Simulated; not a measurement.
# N4Mo6, r2SCAN: a self-consistent calculation at fixed positions

Program: an electronic-structure code (development build), plane waves with its own PAW datasets. The cell is a known structure type with other elements put in, then strained and with its atoms displaced. It was generated, and needn't be a real material.

## Input

Lengths are in Å, energies in eV and positions fractional. Keys for the starting density, mixing and convergence are left out.

```yaml
crystal:
  lattice:
    - [0.032538, 5.455941, -0.078493]
    - [5.392695, 0.032538, -0.039688]
    - [2.742478, 2.8033, -4.043498]
  atoms:
    - { symbol: "N", position: [0.991141, 0.985218, 0.012193] }
    - { symbol: "N", position: [0.484341, 0.492538, 0.037071] }
    - { symbol: "N", position: [0.754306, 0.278832, 0.499263] }
    - { symbol: "N", position: [0.191261, 0.758011, 0.551432] }
    - { symbol: Mo, position: [0.694843, 0.179698, 0.000181] }
    - { symbol: Mo, position: [0.162911, 0.291364, 0.054463] }
    - { symbol: Mo, position: [0.350978, 0.829872, 0.991695] }
    - { symbol: Mo, position: [0.788324, 0.655431, 0.01549] }
    - { symbol: Mo, position: [0.241741, 0.235656, 0.505883] }
    - { symbol: Mo, position: [0.688272, 0.72971, 0.483116] }
kpoints:
  mp_grid: { grid: [4, 4, 5], shift: [0.0, 0.0, 0.0] }
magnetization:
  spin_polarized: false
scf:
  occupations: { method: gaussian, width: 0.0601 }
  lower_state_search: "off"
hamiltonian:
  pseudopotentials: { kind: paw }
  xc: r2scan
basis:
  ecutwfc: 500
```

## Result

- Free energy: -31338.0724 eV per cell, -3133.8072 eV per atom (its zero depends on the PAW datasets)
- Energy extrapolated to zero smearing: -31338.0669 eV per cell
- Valence electrons: 104
- k-points at the start of the run: 42
- Spin: not polarised

Electrons near each atom are the smooth valence density's integral over a sphere (radii in Å: N 1.02, Mo 1.40). The spheres may overlap, only waves up to 11 Å⁻¹ are summed, and the values aren't ionic charges.

| Atom | Electrons |
|---|---|
| N 1 | 5.51 |
| N 2 | 5.74 |
| N 3 | 4.64 |
| N 4 | 4.59 |
| Mo 5 | 13.31 |
| Mo 6 | 13.12 |
| Mo 7 | 13.23 |
| Mo 8 | 13.59 |
| Mo 9 | 13.30 |
| Mo 10 | 13.10 |

Long-wave Fourier components of the smooth valence density, as its integral over the cell times exp(-iG·r), in electrons:

| h k l | d, Å | Re | Im |
|---|---|---|---|
| 1 0 1 | 4.562 | 0.90 | 2.52 |
| 0 1 1 | 4.496 | -0.77 | 1.89 |
| 1 0 0 | 4.440 | -3.68 | 1.99 |
| 0 1 0 | 4.435 | 0.07 | -1.53 |
| 0 0 1 | 3.983 | 19.0 | -4.48 |
| 1 1 1 | 3.857 | 9.67 | 3.71 |
| 1 -1 0 | 3.812 | 13.0 | 2.05 |
| 1 1 2 | 2.815 | -5.26 | -7.42 |
| 1 -1 1 | 2.768 | -4.79 | -3.48 |
| 1 -1 -1 | 2.740 | -8.25 | 6.23 |
| 1 1 0 | 2.729 | -6.23 | -8.96 |
| 2 0 1 | 2.727 | 4.66 | 8.16 |
| 0 2 1 | 2.696 | 8.95 | 0.51 |
| 1 0 2 | 2.415 | -7.30 | -0.21 |

This state isn't known to be the ground state.
